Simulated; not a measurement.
# Ge2CeIr2, r2SCANh: a self-consistent calculation at fixed positions

Program: an electronic-structure code (development build), plane waves with its own PAW datasets. The cell is a known structure type with other elements put in, then strained and with its atoms displaced. It was generated, and needn't be a real material.

## Input

Lengths are in Å, energies in eV and positions fractional. Keys for the starting density, mixing and convergence are left out.

```yaml
crystal:
  lattice:
    - [0.03067, 4.275362, -0.012006]
    - [4.031361, 0.03067, 0.041697]
    - [1.982405, 2.167013, -4.947967]
  atoms:
    - { symbol: Ge, position: [0.364443, 0.346116, 0.285135] }
    - { symbol: Ge, position: [0.629834, 0.609404, 0.712374] }
    - { symbol: Ce, position: [0.973285, 0.036887, 0.017824] }
    - { symbol: Ir, position: [0.752989, 0.233897, 0.48605] }
    - { symbol: Ir, position: [0.19317, 0.757974, 0.54357] }
kpoints:
  mp_grid: { grid: [3, 3, 2], shift: [0, 0, 0] }
magnetization:
  spin_polarized: false
scf:
  occupations: { method: fermi_dirac }
hamiltonian:
  pseudopotentials: { kind: paw }
  xc: r2scanh
basis:
  ecutwfc: 500
```

## Result

The hybrid ran on the mesh above. Its free energy and density were then corrected to a 5×5×4 mesh, by adding the change that an r2SCAN run showed between the two meshes.

- Free energy: -39090.6260 eV per cell, -7818.1252 eV per atom (its zero depends on the PAW datasets)
- Valence electrons: 74
- k-points at the start of the run: 10
- Spin: not polarised

Electrons near each atom are the smooth valence density's integral over a sphere (radii in Å: Ge 1.40, Ce 1.40, Ir 1.40). The spheres may overlap, only waves up to 11 Å⁻¹ are summed, and the values aren't ionic charges.

| Atom | Electrons |
|---|---|
| Ge 1 | 13.78 |
| Ge 2 | 14.02 |
| Ce 3 | 9.31 |
| Ir 4 | 16.56 |
| Ir 5 | 16.54 |

Long-wave Fourier components of the smooth valence density, as its integral over the cell times exp(-iG·r), in electrons:

| h k l | d, Å | Re | Im |
|---|---|---|---|
| 0 0 1 | 4.962 | -24.5 | 1.58 |
| 1 0 1 | 3.934 | -6.17 | 0.05 |
| 1 0 0 | 3.918 | -3.78 | 1.62 |
| 0 1 0 | 3.761 | -6.66 | -3.48 |
| 0 1 1 | 3.708 | -12.4 | -3.49 |
| 1 1 1 | 2.955 | 3.37 | 0.36 |
| 1 -1 0 | 2.911 | 4.10 | -3.41 |
| 1 0 2 | 2.624 | 17.0 | 0.43 |
| 1 0 -1 | 2.609 | 12.8 | -0.54 |
| 0 1 -1 | 2.583 | 20.3 | 1.82 |
| 1 1 0 | 2.551 | 17.9 | 2.76 |
| 0 1 2 | 2.532 | 25.7 | 0.00 |
| 1 -1 1 | 2.531 | 15.6 | 2.20 |
| 1 1 2 | 2.527 | 12.7 | -1.82 |

This state isn't known to be the ground state.
